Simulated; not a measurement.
# Si2AsTa2, PBE: a self-consistent calculation at fixed positions

Program: an electronic-structure code (development build), plane waves with its own PAW datasets. The cell is a crystal's, with a point defect. It was generated, and needn't be a real material.

## Input

Lengths are in Å, energies in eV and positions fractional. Keys for the starting density, mixing and convergence are left out.

```yaml
crystal:
  lattice:
    - [3.487521, -0.007953, 0.03927]
    - [-0.007953, 3.486239, -0.022343]
    - [0.088182, -0.05017, 7.944751]
  atoms:
    - { symbol: Si, position: [0.004648, 0.00178, 0.000135] }
    - { symbol: Si, position: [0.500568, 0.500146, 0.001144] }
    - { symbol: As, position: [0.011918, 0.511506, 0.390119] }
    - { symbol: Ta, position: [0.503588, 0.990374, 0.256365] }
    - { symbol: Ta, position: [0.987337, 0.494688, 0.748455] }
kpoints:
  mp_grid: { grid: [5, 5, 3], shift: [0.0, 0.5, 0.0] }
magnetization:
  spin_polarized: false
scf:
  occupations: { method: fermi_dirac }
  lower_state_search: "off"
hamiltonian:
  pseudopotentials: { kind: paw }
  xc: pbe
basis:
  ecutwfc: 420
```

## Result

- Free energy: -25992.5136 eV per cell, -5198.5027 eV per atom (its zero depends on the PAW datasets)
- Energy extrapolated to zero smearing: -25992.4737 eV per cell
- Valence electrons: 49
- k-points at the start of the run: 38
- Spin: not polarised

Electrons near each atom are the smooth valence density's integral over a sphere (radii in Å: Si 1.40, As 1.40, Ta 1.40). The spheres may overlap, only waves up to 11 Å⁻¹ are summed, and the values aren't ionic charges.

| Atom | Electrons |
|---|---|
| Si 1 | 3.84 |
| Si 2 | 3.84 |
| As 3 | 14.28 |
| Ta 4 | 11.26 |
| Ta 5 | 10.98 |

Long-wave Fourier components of the smooth valence density, as its integral over the cell times exp(-iG·r), in electrons:

| h k l | d, Å | Re | Im |
|---|---|---|---|
| 0 0 1 | 7.943 | -4.66 | -8.95 |
| 0 0 2 | 3.971 | -10.9 | 12.1 |
| 1 0 0 | 3.487 | 10.9 | -0.08 |
| 0 1 0 | 3.486 | -11.0 | 1.01 |
| 1 0 1 | 3.219 | -8.77 | 7.95 |
| 0 1 -1 | 3.207 | 6.70 | 6.72 |
| 0 1 1 | 3.177 | 8.96 | -7.85 |
| 1 0 -1 | 3.167 | -6.89 | -6.59 |
| 1 0 2 | 2.650 | 2.52 | 8.02 |
| 0 0 3 | 2.648 | 6.28 | -7.95 |
| 0 1 -2 | 2.636 | -1.11 | 8.61 |
| 0 1 2 | 2.604 | -2.44 | -8.61 |
| 1 0 -2 | 2.592 | 1.16 | -9.25 |
| 1 -1 0 | 2.471 | -17.7 | 0.19 |

This state isn't known to be the ground state.
